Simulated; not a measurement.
# Si2Y, a composed functional: a self-consistent calculation at fixed positions

Program: an electronic-structure code (development build), plane waves with its own PAW datasets. The cell is disordered. It was generated, and needn't be a real material.

## Input

Lengths are in Å, energies in eV and positions fractional. Keys for the starting density, mixing and convergence are left out.

```yaml
crystal:
  lattice:
    - [4.004443, -0.853419, 0.53196]
    - [0.293084, 4.247866, -0.21992]
    - [-0.537983, 0.249314, 3.340911]
  atoms:
    - { symbol: Si, position: [0.370957, 0.487916, 0.904512] }
    - { symbol: Si, position: [0.917871, 0.569846, 0.238505] }
    - { symbol: "Y", position: [0.783488, 0.049889, 0.728367] }
kpoints:
  mp_grid: { grid: [5, 4, 5], shift: [0.0, 0.0, 0.5] }
magnetization:
  spin_polarized: false
scf:
  occupations: { method: fermi_dirac }
  lower_state_search: "off"
hamiltonian:
  pseudopotentials: { kind: paw }
  xc: { exchange: r2scan, correlation: pbe }
basis:
  ecutwfc: 500
```

## Result

- Free energy: -5137.6035 eV per cell, -1712.5345 eV per atom (its zero depends on the PAW datasets)
- Energy extrapolated to zero smearing: -5137.5853 eV per cell
- Valence electrons: 19
- k-points at the start of the run: 51
- Spin: not polarised

Electrons near each atom are the smooth valence density's integral over a sphere (radii in Å: Si 1.40, Y 1.40). The spheres may overlap, only waves up to 11 Å⁻¹ are summed, and the values aren't ionic charges.

| Atom | Electrons |
|---|---|
| Si 1 | 3.45 |
| Si 2 | 3.65 |
| Y 3 | 9.09 |

Long-wave Fourier components of the smooth valence density, as its integral over the cell times exp(-iG·r), in electrons:

| h k l | d, Å | Re | Im |
|---|---|---|---|
| 0 1 0 | 4.218 | 2.85 | -1.50 |
| 1 0 0 | 4.081 | 1.93 | 6.49 |
| 0 0 1 | 3.390 | 0.58 | 5.29 |
| 1 -1 0 | 3.173 | -0.33 | 5.30 |
| 1 1 0 | 2.740 | 2.00 | 4.54 |
| 1 0 -1 | 2.662 | 3.18 | -0.96 |
| 0 1 1 | 2.649 | 0.57 | 4.62 |
| 0 1 -1 | 2.635 | -2.87 | -4.23 |
| 1 0 1 | 2.557 | -4.04 | -0.92 |
| 1 -1 -1 | 2.359 | 4.40 | -0.29 |
| 1 -1 1 | 2.276 | -3.72 | -0.42 |
| 1 1 -1 | 2.156 | 2.68 | -2.07 |
| 0 2 0 | 2.109 | 2.43 | -1.76 |
| 1 1 1 | 2.107 | -2.96 | 1.31 |

This state isn't known to be the ground state.
